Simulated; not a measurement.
# AuAgCs2Cl5, r2SCAN: a self-consistent calculation at fixed positions

Program: an electronic-structure code (development build), plane waves with its own PAW datasets. The cell is a crystal's, with a point defect. It was generated, and needn't be a real material.

## Input

Lengths are in Å, energies in eV and positions fractional. Keys for the starting density, mixing and convergence are left out.

```yaml
crystal:
  lattice:
    - [0.077555, 7.410512, -0.026794]
    - [7.386907, 0.077555, -0.024234]
    - [3.750308, 3.76402, -5.563997]
  atoms:
    - { symbol: Au, position: [0.998354, 0.995618, 0.999803] }
    - { symbol: Ag, position: [0.49606, 0.505824, 0.993091] }
    - { symbol: Cs, position: [0.74606, 0.255551, 0.504681] }
    - { symbol: Cs, position: [0.25183, 0.752563, 0.494311] }
    - { symbol: Cl, position: [0.292685, 0.299042, 0.429457] }
    - { symbol: Cl, position: [0.703524, 0.707006, 0.569041] }
    - { symbol: Cl, position: [0.211526, 0.221984, 0.998774] }
    - { symbol: Cl, position: [0.224645, 0.767132, 0.012319] }
    - { symbol: Cl, position: [0.77046, 0.767738, 0.999343] }
kpoints:
  mp_grid: { grid: [3, 3, 3], shift: [0.5, 0.5, 0.5] }
magnetization:
  spin_polarized: false
scf:
  occupations: { method: fermi_dirac }
  lower_state_search: "off"
hamiltonian:
  pseudopotentials: { kind: paw }
  xc: r2scan
basis:
  ecutwfc: 500
```

## Result

- Free energy: -37568.1455 eV per cell, -4174.2384 eV per atom (its zero depends on the PAW datasets)
- Energy extrapolated to zero smearing: -37568.0861 eV per cell
- Valence electrons: 91
- k-points at the start of the run: 14
- Spin: not polarised

Electrons near each atom are the smooth valence density's integral over a sphere (radii in Å: Au 1.40, Ag 1.40, Cs 1.40, Cl 1.28). The spheres may overlap, only waves up to 11 Å⁻¹ are summed, and the values aren't ionic charges.

| Atom | Electrons |
|---|---|
| Au 1 | 17.82 |
| Ag 2 | 17.98 |
| Cs 3 | 6.67 |
| Cs 4 | 6.67 |
| Cl 5 | 6.21 |
| Cl 6 | 6.24 |
| Cl 7 | 6.25 |
| Cl 8 | 6.24 |
| Cl 9 | 6.22 |

Long-wave Fourier components of the smooth valence density, as its integral over the cell times exp(-iG·r), in electrons:

| h k l | d, Å | Re | Im |
|---|---|---|---|
| 1 0 1 | 6.179 | 0.38 | -6.93 |
| 0 1 1 | 6.163 | 1.30 | 6.45 |
| 1 0 0 | 6.138 | -0.71 | -6.17 |
| 0 1 0 | 6.127 | -1.51 | 7.25 |
| 0 0 1 | 5.538 | 27.0 | 0.27 |
| 1 1 1 | 5.286 | 26.5 | 0.14 |
| 1 -1 0 | 5.177 | 37.5 | -0.50 |
| 1 1 2 | 3.843 | 24.2 | 0.15 |
| 1 1 0 | 3.806 | 25.1 | -0.30 |
| 1 -1 1 | 3.783 | 33.1 | 0.75 |
| 1 -1 -1 | 3.781 | 33.3 | -1.31 |
| 2 0 1 | 3.705 | 32.6 | -0.06 |
| 0 2 1 | 3.693 | 32.3 | 0.35 |
| 1 0 2 | 3.314 | 5.64 | -5.09 |

This state isn't known to be the ground state.
